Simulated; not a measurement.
# Dy10Ru4, RPBE: a self-consistent calculation at fixed positions

Program: an electronic-structure code (development build), plane waves with its own PAW datasets. The cell matches entry 2106140 of the Crystallography Open Database, at 0.988 times its volume per atom.

## Input

Lengths are in Å, energies in eV and positions fractional. Keys for the starting density, mixing and convergence are left out.

```yaml
crystal:
  lattice:
    - [0.0, 6.264901, 0.0]
    - [7.797884, -3.13245, 0.0]
    - [0.912359, 0.0, -7.171752]
  atoms:
    - { symbol: Dy, position: [0.2094, 0.1864, 0.584] }
    - { symbol: Dy, position: [0.023, 0.8136, 0.916] }
    - { symbol: Dy, position: [0.7906, 0.8136, 0.416] }
    - { symbol: Dy, position: [0.977, 0.1864, 0.084] }
    - { symbol: Ru, position: [0.3989, 0.22, 0.9239] }
    - { symbol: Ru, position: [0.1789, 0.78, 0.5761] }
    - { symbol: Ru, position: [0.6011, 0.78, 0.0761] }
    - { symbol: Ru, position: [0.8211, 0.22, 0.4239] }
    - { symbol: Dy, position: [0.5838, 0.0, 0.75] }
    - { symbol: Dy, position: [0.4162, 0.0, 0.25] }
    - { symbol: Dy, position: [0.7943, 0.4354, 0.6857] }
    - { symbol: Dy, position: [0.3589, 0.5646, 0.8143] }
    - { symbol: Dy, position: [0.2057, 0.5646, 0.3143] }
    - { symbol: Dy, position: [0.6411, 0.4354, 0.1857] }
kpoints:
  mp_grid: { grid: [3, 3, 3], shift: [0.0, 0.5, 0.5] }
magnetization:
  spin_polarized: false
scf:
  occupations: { method: fermi_dirac, width: 0.0873 }
  lower_state_search: "off"
hamiltonian:
  pseudopotentials: { kind: paw }
  xc: rpbe
basis:
  ecutwfc: 420
```

## Result

- Free energy: -129676.7917 eV per cell, -9262.6280 eV per atom (its zero depends on the PAW datasets)
- Energy extrapolated to zero smearing: -129673.7348 eV per cell
- Valence electrons: 264
- k-points at the start of the run: 10
- Spin: not polarised

Electrons near each atom are the smooth valence density's integral over a sphere (radii in Å: Dy 1.40, Ru 1.40). The spheres may overlap, only waves up to 11 Å⁻¹ are summed, and the values aren't ionic charges.

| Atom | Electrons |
|---|---|
| Dy 1 | 17.99 |
| Dy 2 | 17.99 |
| Dy 3 | 17.99 |
| Dy 4 | 17.99 |
| Ru 5 | 15.23 |
| Ru 6 | 15.23 |
| Ru 7 | 15.23 |
| Ru 8 | 15.23 |
| Dy 9 | 18.04 |
| Dy 10 | 18.04 |
| Dy 11 | 17.99 |
| Dy 12 | 17.99 |
| Dy 13 | 17.99 |
| Dy 14 | 17.99 |

Long-wave Fourier components of the smooth valence density, as its integral over the cell times exp(-iG·r), in electrons:

| h k l | d, Å | Re | Im |
|---|---|---|---|
| 0 1 0 | 7.736 | 8.95 | 0.00 |
| 1 -1 0 | 5.807 | -9.77 | 0.00 |
| 1 0 0 | 5.807 | -9.77 | 0.00 |
| 1 0 1 | 4.621 | -5.28 | 0.00 |
| 1 -1 -1 | 4.621 | 5.28 | 0.00 |
| 1 -1 1 | 4.412 | 32.9 | 0.00 |
| 1 0 -1 | 4.412 | -32.9 | 0.00 |
| 1 -2 0 | 3.982 | 1.81 | 0.00 |
| 1 1 0 | 3.982 | 1.81 | 0.00 |
| 0 2 0 | 3.868 | -14.9 | 0.00 |
| 1 -2 -1 | 3.635 | 7.10 | 0.00 |
| 1 1 1 | 3.635 | -7.10 | 0.00 |
| 0 0 2 | 3.586 | -13.8 | 0.00 |
| 0 1 2 | 3.422 | -2.62 | 0.00 |

This state isn't known to be the ground state.
